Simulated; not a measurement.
# SrZrO3MnPt3, r2SCAN: a self-consistent calculation at fixed positions

Program: an electronic-structure code (development build), plane waves with its own PAW datasets. The cell is a stack of two films. It was generated, and needn't be a real material.

## Input

Lengths are in Å, energies in eV and positions fractional. Keys for the starting density, mixing and convergence are left out.

```yaml
crystal:
  lattice:
    - [4.035874, 0.021636, -0.046645]
    - [0.021636, 3.966038, 0.011004]
    - [-0.099778, 0.023539, 8.790885]
  atoms:
    - { symbol: Sr, position: [0.296569, 0.899456, 0.369597] }
    - { symbol: Zr, position: [0.785201, 0.406424, 0.125018] }
    - { symbol: O, position: [0.795621, 0.426403, 0.378862] }
    - { symbol: O, position: [0.297253, 0.400487, 0.129693] }
    - { symbol: O, position: [0.786738, 0.922948, 0.128275] }
    - { symbol: Mn, position: [0.699779, 0.687457, 0.628788] }
    - { symbol: Pt, position: [0.695551, 0.202668, 0.847864] }
    - { symbol: Pt, position: [0.171934, 0.681448, 0.846782] }
    - { symbol: Pt, position: [0.199988, 0.172196, 0.630233] }
kpoints:
  mp_grid: { grid: [5, 5, 2], shift: [0.0, 0.5, 0.5] }
magnetization:
  spin_polarized: false
scf:
  occupations: { method: fermi_dirac }
  lower_state_search: "off"
hamiltonian:
  pseudopotentials: { kind: paw }
  xc: r2scan
basis:
  ecutwfc: 500
```

## Result

- Free energy: -50972.2944 eV per cell, -5663.5883 eV per atom (its zero depends on the PAW datasets)
- Energy extrapolated to zero smearing: -50972.1602 eV per cell
- Valence electrons: 109
- k-points at the start of the run: 25
- Spin: not polarised

Electrons near each atom are the smooth valence density's integral over a sphere (radii in Å: Sr 1.40, Zr 1.40, O 0.95, Mn 1.40, Pt 1.40). The spheres may overlap, only waves up to 11 Å⁻¹ are summed, and the values aren't ionic charges.

| Atom | Electrons |
|---|---|
| Sr 1 | 8.16 |
| Zr 2 | 10.73 |
| O 3 | 5.57 |
| O 4 | 5.78 |
| O 5 | 5.81 |
| Mn 6 | 14.18 |
| Pt 7 | 17.01 |
| Pt 8 | 16.88 |
| Pt 9 | 17.02 |

Long-wave Fourier components of the smooth valence density, as its integral over the cell times exp(-iG·r), in electrons:

| h k l | d, Å | Re | Im |
|---|---|---|---|
| 0 0 1 | 8.789 | 3.43 | 23.6 |
| 0 0 2 | 4.394 | -11.9 | -7.03 |
| 1 0 0 | 4.035 | 3.30 | 6.01 |
| 0 1 0 | 3.966 | -5.55 | -5.02 |
| 1 0 -1 | 3.699 | -2.88 | 5.51 |
| 1 0 1 | 3.635 | 6.30 | 7.55 |
| 0 1 1 | 3.623 | -7.07 | -0.44 |
| 0 1 -1 | 3.607 | -4.26 | -7.43 |
| 1 0 -2 | 3.007 | -5.12 | 0.42 |
| 0 1 2 | 2.953 | -3.71 | 1.49 |
| 1 0 2 | 2.939 | 4.08 | 0.89 |
| 0 1 -2 | 2.936 | 3.88 | -1.76 |
| 0 0 3 | 2.930 | -9.08 | 2.68 |
| 1 1 0 | 2.844 | 1.48 | -4.76 |

This state isn't known to be the ground state.
